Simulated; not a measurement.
# Ni2C2O6, r2SCAN: a self-consistent calculation at fixed positions

Program: an electronic-structure code (development build), plane waves with its own PAW datasets. The cell is strained, with displaced atoms. It was generated, and needn't be a real material.

## Input

Lengths are in Å, energies in eV and positions fractional. Keys for the starting density, mixing and convergence are left out.

```yaml
crystal:
  lattice:
    - [2.341172, 4.059817, 0.005739]
    - [-2.346549, 4.062921, 0.003897]
    - [-2.342791, 1.361277, 5.000611]
  atoms:
    - { symbol: Ni, position: [0.029888, 0.990873, 0.014858] }
    - { symbol: Ni, position: [0.500221, 0.004948, 0.500018] }
    - { symbol: C, position: [0.266839, 0.517876, 0.738225] }
    - { symbol: C, position: [0.748278, 0.504973, 0.241113] }
    - { symbol: O, position: [0.5221, 0.24586, 0.746549] }
    - { symbol: O, position: [0.253683, 0.75947, 0.763781] }
    - { symbol: O, position: [0.959841, 0.514763, 0.742524] }
    - { symbol: O, position: [0.460536, 0.793389, 0.220501] }
    - { symbol: O, position: [0.770089, 0.201384, 0.264468] }
    - { symbol: O, position: [0.014913, 0.524321, 0.225266] }
kpoints:
  mp_grid: { grid: [5, 5, 4], shift: [0.5, 0.5, 0.5] }
magnetization:
  spin_polarized: false
scf:
  occupations: { method: fermi_dirac }
  lower_state_search: "off"
hamiltonian:
  pseudopotentials: { kind: paw }
  xc: r2scan
basis:
  ecutwfc: 500
```

## Result

- Free energy: -15599.5287 eV per cell, -1559.9529 eV per atom (its zero depends on the PAW datasets)
- Energy extrapolated to zero smearing: -15599.3907 eV per cell
- Valence electrons: 80
- k-points at the start of the run: 50
- Spin: not polarised

Electrons near each atom are the smooth valence density's integral over a sphere (radii in Å: Ni 1.38, C 1.06, O 0.95). The spheres may overlap, only waves up to 11 Å⁻¹ are summed, and the values aren't ionic charges.

| Atom | Electrons |
|---|---|
| Ni 1 | 17.61 |
| Ni 2 | 17.28 |
| C 3 | 6.24 |
| C 4 | 5.65 |
| O 5 | 6.06 |
| O 6 | 6.16 |
| O 7 | 5.78 |
| O 8 | 5.97 |
| O 9 | 5.91 |
| O 10 | 5.95 |

Long-wave Fourier components of the smooth valence density, as the integral over the cell of the density times exp(-iG·r), in electrons:

| h k l | d, Å | Re | Im |
|---|---|---|---|
| 0 0 1 | 5.000 | 1.31 | -1.27 |
| 0 1 1 | 3.922 | -0.27 | -0.65 |
| 1 0 0 | 3.919 | 0.00 | -2.53 |
| 1 1 0 | 3.918 | 0.88 | -0.61 |
| 1 1 1 | 3.575 | 16.9 | -3.75 |
| 0 1 0 | 3.571 | 17.7 | 1.94 |
| 1 0 -1 | 3.566 | 17.8 | -1.12 |
| 1 0 1 | 2.757 | 34.0 | -5.49 |
| 0 1 2 | 2.756 | 36.3 | -1.14 |
| 1 1 -1 | 2.752 | 34.4 | -2.86 |
| 0 0 2 | 2.500 | -1.51 | -4.48 |
| 1 1 2 | 2.416 | -2.47 | -1.47 |
| 0 1 -1 | 2.413 | -0.52 | 5.55 |
| 1 0 -2 | 2.410 | 0.15 | -0.26 |

This state isn't known to be the ground state. Spin polarisation was switched off, and a magnetic state may lie much lower.
